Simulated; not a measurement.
# ScN, PBE: a self-consistent calculation at fixed positions

Program: an electronic-structure code (development build), plane waves with its own PAW datasets. The cell is disordered. It was generated, and needn't be a real material.

## Input

Lengths are in Å, energies in eV and positions fractional. Keys for the starting density, mixing and convergence are left out.

```yaml
crystal:
  lattice:
    - [2.906492, -0.278009, 0.051999]
    - [-0.216768, 2.813516, -0.139273]
    - [-0.061398, 0.748936, 2.983281]
  atoms:
    - { symbol: Sc, position: [0.437213, 0.245547, 0.051057] }
    - { symbol: "N", position: [0.003911, 0.575415, 0.441777] }
kpoints:
  mp_grid: { grid: [6, 7, 6], shift: [0.5, 0.5, 0.0] }
magnetization:
  spin_polarized: false
scf:
  occupations: { method: fermi_dirac }
  lower_state_search: "off"
hamiltonian:
  pseudopotentials: { kind: paw }
  xc: pbe
basis:
  ecutwfc: 420
```

## Result

- Free energy: -2521.9468 eV per cell, -1260.9734 eV per atom (its zero depends on the PAW datasets)
- Energy extrapolated to zero smearing: -2521.9462 eV per cell
- Valence electrons: 16
- k-points at the start of the run: 126
- Spin: not polarised

Electrons near each atom are the smooth valence density's integral over a sphere (radii in Å: Sc 1.40, N 1.02). The spheres may overlap, only waves up to 11 Å⁻¹ are summed, and the values aren't ionic charges.

| Atom | Electrons |
|---|---|
| Sc 1 | 9.87 |
| N 2 | 4.81 |

Long-wave Fourier components of the smooth valence density, as the integral over the cell of the density times exp(-iG·r), in electrons:

| h k l | d, Å | Re | Im |
|---|---|---|---|
| 0 0 1 | 3.017 | 2.72 | -3.33 |
| 1 0 0 | 2.877 | -2.22 | -2.45 |
| 0 1 0 | 2.730 | -2.75 | -4.39 |
| 0 1 1 | 2.254 | 1.12 | -4.86 |
| 1 -1 0 | 2.174 | -0.50 | -5.32 |
| 1 0 1 | 2.090 | -6.42 | -1.07 |
| 1 0 -1 | 2.073 | -5.22 | -2.00 |
| 1 -1 -1 | 1.903 | 4.19 | -2.87 |
| 0 1 -1 | 1.853 | 2.37 | -4.74 |
| 1 1 0 | 1.831 | -2.91 | 4.08 |
| 1 1 1 | 1.669 | 0.95 | 2.90 |
| 1 -1 1 | 1.651 | 1.03 | -2.06 |
| 0 0 2 | 1.508 | 2.63 | -0.77 |
| 1 1 -1 | 1.478 | -0.98 | 1.04 |

This state isn't known to be the ground state.
